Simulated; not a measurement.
# Hg4La4Cs4Se12, r2SCAN: a self-consistent calculation at fixed positions

Program: an electronic-structure code (development build), plane waves with its own PAW datasets. The cell is strained, with displaced atoms. It was generated, and needn't be a real material.

## Input

Lengths are in Å, energies in eV and positions fractional. Keys for the starting density, mixing and convergence are left out.

```yaml
crystal:
  lattice:
    - [8.890868, -0.239303, 0.054555]
    - [2.436555, -8.035133, 0.024561]
    - [4.374732, -0.103811, -11.562378]
  atoms:
    - { symbol: Hg, position: [0.359982, 0.089431, 0.745034] }
    - { symbol: Hg, position: [0.847894, 0.09277, 0.760583] }
    - { symbol: Hg, position: [0.152378, 0.908554, 0.241606] }
    - { symbol: Hg, position: [0.672674, 0.894627, 0.242528] }
    - { symbol: La, position: [0.991734, 0.995246, 0.009731] }
    - { symbol: La, position: [0.497666, 0.980303, 0.002621] }
    - { symbol: La, position: [0.253224, 0.001279, 0.486982] }
    - { symbol: La, position: [0.760139, 0.016213, 0.499859] }
    - { symbol: Cs, position: [0.52041, 0.481152, 0.744606] }
    - { symbol: Cs, position: [0.996173, 0.53873, 0.752623] }
    - { symbol: Cs, position: [0.021525, 0.492182, 0.251325] }
    - { symbol: Cs, position: [0.503156, 0.480829, 0.243392] }
    - { symbol: Se, position: [0.222066, 0.270706, 0.953519] }
    - { symbol: Se, position: [0.727839, 0.260085, 0.943708] }
    - { symbol: Se, position: [0.084436, 0.735989, 0.438578] }
    - { symbol: Se, position: [0.577152, 0.748464, 0.448147] }
    - { symbol: Se, position: [0.298144, 0.736023, 0.050904] }
    - { symbol: Se, position: [0.790341, 0.746198, 0.049879] }
    - { symbol: Se, position: [0.406664, 0.254843, 0.55724] }
    - { symbol: Se, position: [0.897194, 0.262806, 0.55798] }
    - { symbol: Se, position: [0.151583, 0.879252, 0.746436] }
    - { symbol: Se, position: [0.660401, 0.862155, 0.759202] }
    - { symbol: Se, position: [0.319531, 0.127926, 0.270973] }
    - { symbol: Se, position: [0.859962, 0.118958, 0.247936] }
kpoints:
  mp_grid: { grid: [3, 3, 2], shift: [0.0, 0.0, 0.0] }
magnetization:
  spin_polarized: false
scf:
  occupations: { method: gaussian, width: 0.0585 }
  lower_state_search: "off"
hamiltonian:
  pseudopotentials: { kind: paw }
  xc: r2scan
basis:
  ecutwfc: 500
```

## Result

- Free energy: -168885.8812 eV per cell, -7036.9117 eV per atom (its zero depends on the PAW datasets)
- Energy extrapolated to zero smearing: -168885.8812 eV per cell
- Valence electrons: 352
- k-points at the start of the run: 10
- Spin: not polarised

Electrons near each atom are the smooth valence density's integral over a sphere (radii in Å: Hg 1.40, La 1.40, Cs 1.40, Se 1.40). The spheres may overlap, only waves up to 11 Å⁻¹ are summed, and the values aren't ionic charges.

| Atom | Electrons |
|---|---|
| Hg 1 | 18.54 |
| Hg 2 | 18.63 |
| Hg 3 | 18.65 |
| Hg 4 | 18.59 |
| La 5 | 8.11 |
| La 6 | 8.10 |
| La 7 | 8.17 |
| La 8 | 8.09 |
| Cs 9 | 6.69 |
| Cs 10 | 6.69 |
| Cs 11 | 6.69 |
| Cs 12 | 6.68 |
| Se 13 | 14.96 |
| Se 14 | 15.08 |
| Se 15 | 15.04 |
| Se 16 | 15.01 |
| Se 17 | 15.07 |
| Se 18 | 15.10 |
| Se 19 | 15.07 |
| Se 20 | 15.06 |
| Se 21 | 15.04 |
| Se 22 | 15.03 |
| Se 23 | 15.11 |
| Se 24 | 15.11 |

Long-wave Fourier components of the smooth valence density, as its integral over the cell times exp(-iG·r), in electrons:

| h k l | d, Å | Re | Im |
|---|---|---|---|
| 0 0 1 | 11.589 | 2.22 | -1.05 |
| 0 1 0 | 7.967 | 103 | 2.22 |
| 1 0 0 | 7.957 | 4.19 | 1.40 |
| 1 0 1 | 7.902 | -4.42 | -2.05 |
| 1 1 0 | 6.722 | 1.54 | 1.06 |
| 1 1 1 | 6.681 | -0.80 | 0.67 |
| 0 1 -1 | 6.572 | -35.8 | 5.93 |
| 0 1 1 | 6.558 | 34.9 | 3.24 |
| 0 0 2 | 5.795 | -30.4 | 1.64 |
| 1 0 -1 | 5.730 | 7.98 | 10.2 |
| 1 0 2 | 5.668 | -5.61 | 0.15 |
| 1 1 -1 | 5.216 | 3.84 | 2.65 |
| 1 1 2 | 5.160 | -2.43 | -4.92 |
| 1 -1 0 | 4.941 | 5.54 | 1.31 |

This state isn't known to be the ground state.
